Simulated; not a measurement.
# Ca2Ir2F6, a composed functional: a self-consistent calculation at fixed positions

Program: an electronic-structure code (development build), plane waves with its own PAW datasets. The cell is a known structure type with other elements put in, at an estimated volume. It was generated, and needn't be a real material.

## Input

Lengths are in Å, energies in eV and positions fractional. Keys for the starting density, mixing and convergence are left out.

```yaml
crystal:
  lattice:
    - [3.25905591, 0.0, 0.0]
    - [1.62952795, -5.13409684, 0.0]
    - [0.0, 0.0, -7.58510016]
  atoms:
    - { symbol: Ca, position: [0.25028, 0.49944, 0.013] }
    - { symbol: Ca, position: [0.74972, 0.50056, 0.513] }
    - { symbol: Ir, position: [0.0002, 0.9996, 0.761] }
    - { symbol: Ir, position: [0.9998, 0.0004, 0.261] }
    - { symbol: F, position: [0.92547, 0.14906, 0.00793] }
    - { symbol: F, position: [0.07453, 0.85094, 0.50793] }
    - { symbol: F, position: [0.62873, 0.74254, 0.80835] }
    - { symbol: F, position: [0.37127, 0.25746, 0.30835] }
    - { symbol: F, position: [0.62505, 0.7499, 0.20729] }
    - { symbol: F, position: [0.37495, 0.2501, 0.70729] }
kpoints:
  mp_grid: { grid: [6, 4, 3], shift: [0.5, 0.0, 0.0] }
magnetization:
  spin_polarized: false
scf:
  occupations: { method: methfessel_paxton, width: 0.0221 }
  lower_state_search: "off"
hamiltonian:
  pseudopotentials: { kind: paw }
  xc: { exchange: b88, correlation: pbe }
basis:
  ecutwfc: 420
```

## Result

- Free energy: -32447.3476 eV per cell, -3244.7348 eV per atom (its zero depends on the PAW datasets)
- Energy extrapolated to zero smearing: -32447.3475 eV per cell
- Valence electrons: 96
- k-points at the start of the run: 24
- Spin: not polarised

Electrons near each atom are the smooth valence density's integral over a sphere (radii in Å: Ca 1.40, Ir 1.40, F 0.96). The spheres may overlap, only waves up to 11 Å⁻¹ are summed, and the values aren't ionic charges.

| Atom | Electrons |
|---|---|
| Ca 1 | 8.45 |
| Ca 2 | 8.45 |
| Ir 3 | 16.21 |
| Ir 4 | 16.21 |
| F 5 | 6.78 |
| F 6 | 6.78 |
| F 7 | 6.74 |
| F 8 | 6.74 |
| F 9 | 6.74 |
| F 10 | 6.74 |

Long-wave Fourier components of the smooth valence density, as its integral over the cell times exp(-iG·r), in electrons:

| h k l | d, Å | Re | Im |
|---|---|---|---|
| 0 1 0 | 5.134 | 19.4 | 0.00 |
| 0 1 1 | 4.252 | -0.17 | -2.17 |
| 0 1 -1 | 4.252 | 0.17 | -2.17 |
| 0 0 2 | 3.793 | -18.1 | 1.87 |
| 1 1 0 | 3.106 | 15.2 | 0.00 |
| 1 0 0 | 3.106 | 15.2 | 0.00 |
| 0 1 2 | 3.050 | -24.4 | 3.66 |
| 0 1 -2 | 3.050 | -24.4 | -3.66 |
| 1 0 1 | 2.875 | -0.56 | -1.29 |
| 1 0 -1 | 2.875 | 0.56 | -1.29 |
| 1 1 1 | 2.875 | 0.56 | 1.29 |
| 1 1 -1 | 2.875 | -0.56 | 1.29 |
| 0 2 0 | 2.567 | 3.82 | 0.00 |
| 0 2 1 | 2.432 | 0.30 | -9.16 |

This state isn't known to be the ground state.
